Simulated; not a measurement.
# Se12Al8, PBE: a self-consistent calculation at fixed positions

Program: an electronic-structure code (development build), plane waves with its own PAW datasets. The cell is a slab in vacuum. It was generated, and needn't be a real material.

## Input

Lengths are in Å, energies in eV and positions fractional. Keys for the starting density, mixing and convergence are left out.

```yaml
crystal:
  lattice:
    - [6.696929, 0.0, 0.0]
    - [3.304489, 6.591211, 0.0]
    - [0.0, 0.0, 27.29487599]
  atoms:
    - { symbol: Se, position: [0.870591, 0.220682, 0.44332911] }
    - { symbol: Se, position: [0.274159, 0.433563, 0.64831464] }
    - { symbol: Se, position: [0.971521, 0.652038, 0.41612073] }
    - { symbol: Se, position: [0.368091, 0.907969, 0.61944973] }
    - { symbol: Se, position: [0.909935, 0.045741, 0.31597735] }
    - { symbol: Se, position: [0.348373, 0.300706, 0.51852465] }
    - { symbol: Se, position: [0.404767, 0.754251, 0.48351974] }
    - { symbol: Se, position: [0.824673, 0.03629, 0.68402265] }
    - { symbol: Se, position: [0.393306, 0.123188, 0.38231188] }
    - { symbol: Se, position: [0.792114, 0.370489, 0.5742451] }
    - { symbol: Se, position: [0.544362, 0.552708, 0.34819632] }
    - { symbol: Se, position: [0.903357, 0.846731, 0.54716316] }
    - { symbol: Al, position: [0.783485, 0.006133, 0.38952917] }
    - { symbol: Al, position: [0.185262, 0.254183, 0.59502046] }
    - { symbol: Al, position: [0.713694, 0.541506, 0.42661007] }
    - { symbol: Al, position: [0.089831, 0.818151, 0.63158535] }
    - { symbol: Al, position: [0.31486, 0.919817, 0.32378412] }
    - { symbol: Al, position: [0.704019, 0.185085, 0.52565053] }
    - { symbol: Al, position: [0.256797, 0.452053, 0.35713848] }
    - { symbol: Al, position: [0.642136, 0.697581, 0.56036326] }
kpoints:
  mp_grid: { grid: [3, 3, 1], shift: [0.5, 0.0, 0.0] }
magnetization:
  spin_polarized: false
scf:
  occupations: { method: fermi_dirac }
hamiltonian:
  pseudopotentials: { kind: paw }
  xc: pbe
basis:
  ecutwfc: 420
efield:
  axis: 3
  dipole_correction: true
```

## Result

- Free energy: -69937.5479 eV per cell, -3496.8774 eV per atom (its zero depends on the PAW datasets)
- Energy extrapolated to zero smearing: -69937.3449 eV per cell
- Valence electrons: 216
- k-points at the start of the run: 5
- Spin: not polarised

Electrons near each atom are the smooth valence density's integral over a sphere (radii in Å: Se 1.40, Al 1.40). The spheres may overlap, only waves up to 11 Å⁻¹ are summed, and the values aren't ionic charges.

| Atom | Electrons |
|---|---|
| Se 1 | 15.28 |
| Se 2 | 15.05 |
| Se 3 | 15.23 |
| Se 4 | 15.25 |
| Se 5 | 15.11 |
| Se 6 | 15.19 |
| Se 7 | 14.95 |
| Se 8 | 14.85 |
| Se 9 | 15.22 |
| Se 10 | 15.40 |
| Se 11 | 15.14 |
| Se 12 | 15.16 |
| Al 13 | 2.38 |
| Al 14 | 2.37 |
| Al 15 | 2.61 |
| Al 16 | 2.29 |
| Al 17 | 1.97 |
| Al 18 | 2.74 |
| Al 19 | 2.17 |
| Al 20 | 2.31 |

Long-wave Fourier components of the smooth valence density, as its integral over the cell times exp(-iG·r), in electrons:

| h k l | d, Å | Re | Im |
|---|---|---|---|
| 0 0 1 | 27.295 | -163 | -4.27 |
| 0 0 2 | 13.647 | 49.4 | 3.56 |
| 0 0 3 | 9.098 | 32.9 | 1.48 |
| 0 0 4 | 6.824 | -39.3 | -6.13 |
| 0 1 0 | 6.591 | 13.0 | -10.6 |
| 0 1 1 | 6.407 | -1.31 | 8.57 |
| 0 1 -1 | 6.407 | -3.17 | 3.31 |
| 1 0 0 | 5.987 | 0.76 | 6.62 |
| 1 1 0 | 5.955 | 23.4 | 11.8 |
| 0 1 2 | 5.935 | -15.4 | -0.90 |
| 0 1 -2 | 5.935 | -14.7 | 6.59 |
| 1 0 1 | 5.848 | 9.64 | -0.46 |
| 1 0 -1 | 5.848 | -6.22 | -4.04 |
| 1 1 1 | 5.818 | -22.7 | -10.3 |

This state isn't known to be the ground state.
